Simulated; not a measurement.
# Ba2O6Mn2, revPBE: a self-consistent calculation at fixed positions

Program: an electronic-structure code (development build), plane waves with its own PAW datasets. The cell matches entry 1524992 of the Crystallography Open Database, at 0.991 times its volume per atom.

## Input

Lengths are in Å, energies in eV and positions fractional. Keys for the starting density, mixing and convergence are left out.

```yaml
crystal:
  lattice:
    - [5.67662807, 0.0, 0.0]
    - [-2.83831403, 4.91610546, 0.0]
    - [0.0, 0.0, 4.79133728]
  atoms:
    - { symbol: Ba, position: [0.3333, 0.6667, 0.75] }
    - { symbol: Ba, position: [0.6666, 0.3333, 0.25] }
    - { symbol: O, position: [0.158, 0.316, 0.25] }
    - { symbol: O, position: [0.842, 0.158, 0.75] }
    - { symbol: O, position: [0.684, 0.842, 0.25] }
    - { symbol: O, position: [0.842, 0.684, 0.75] }
    - { symbol: O, position: [0.158, 0.842, 0.25] }
    - { symbol: O, position: [0.316, 0.158, 0.75] }
    - { symbol: Mn, position: [0.0, 0.0, 0.0] }
    - { symbol: Mn, position: [0.0, 0.0, 0.5] }
kpoints:
  mp_grid: { grid: [4, 4, 4], shift: [0.0, 0.0, 0.0] }
magnetization:
  spin_polarized: false
scf:
  occupations: { method: gaussian, width: 0.0147 }
  lower_state_search: "off"
hamiltonian:
  pseudopotentials: { kind: paw }
  xc: revpbe
basis:
  ecutwfc: 420
```

## Result

- Free energy: -23134.9300 eV per cell, -2313.4930 eV per atom (its zero depends on the PAW datasets)
- Energy extrapolated to zero smearing: -23134.9283 eV per cell
- Valence electrons: 86
- k-points at the start of the run: 21
- Spin: not polarised

Electrons near each atom are the smooth valence density's integral over a sphere (radii in Å: Ba 1.40, O 0.95, Mn 1.40). The spheres may overlap, only waves up to 11 Å⁻¹ are summed, and the values aren't ionic charges.

| Atom | Electrons |
|---|---|
| Ba 1 | 7.37 |
| Ba 2 | 7.37 |
| O 3 | 5.63 |
| O 4 | 5.63 |
| O 5 | 5.63 |
| O 6 | 5.63 |
| O 7 | 5.63 |
| O 8 | 5.63 |
| Mn 9 | 15.69 |
| Mn 10 | 15.69 |

Long-wave Fourier components of the smooth valence density, as its integral over the cell times exp(-iG·r), in electrons:

| h k l | d, Å | Re | Im |
|---|---|---|---|
| 0 1 0 | 4.916 | 26.6 | 0.00 |
| 1 0 0 | 4.916 | 26.6 | 0.00 |
| 1 -1 0 | 4.916 | 26.6 | 0.00 |
| 0 1 1 | 3.431 | -0.07 | 0.00 |
| 0 1 -1 | 3.431 | 0.07 | 0.00 |
| 1 -1 1 | 3.431 | -0.07 | 0.00 |
| 1 -1 -1 | 3.431 | 0.07 | 0.00 |
| 1 0 1 | 3.431 | 0.07 | 0.00 |
| 1 0 -1 | 3.431 | -0.07 | 0.00 |
| 1 1 0 | 2.838 | 17.6 | 0.00 |
| 1 -2 0 | 2.838 | 17.6 | 0.00 |
| 2 -1 0 | 2.838 | 17.6 | 0.00 |
| 0 2 0 | 2.458 | 4.37 | 0.00 |
| 2 0 0 | 2.458 | 4.38 | 0.00 |

This state isn't known to be the ground state.
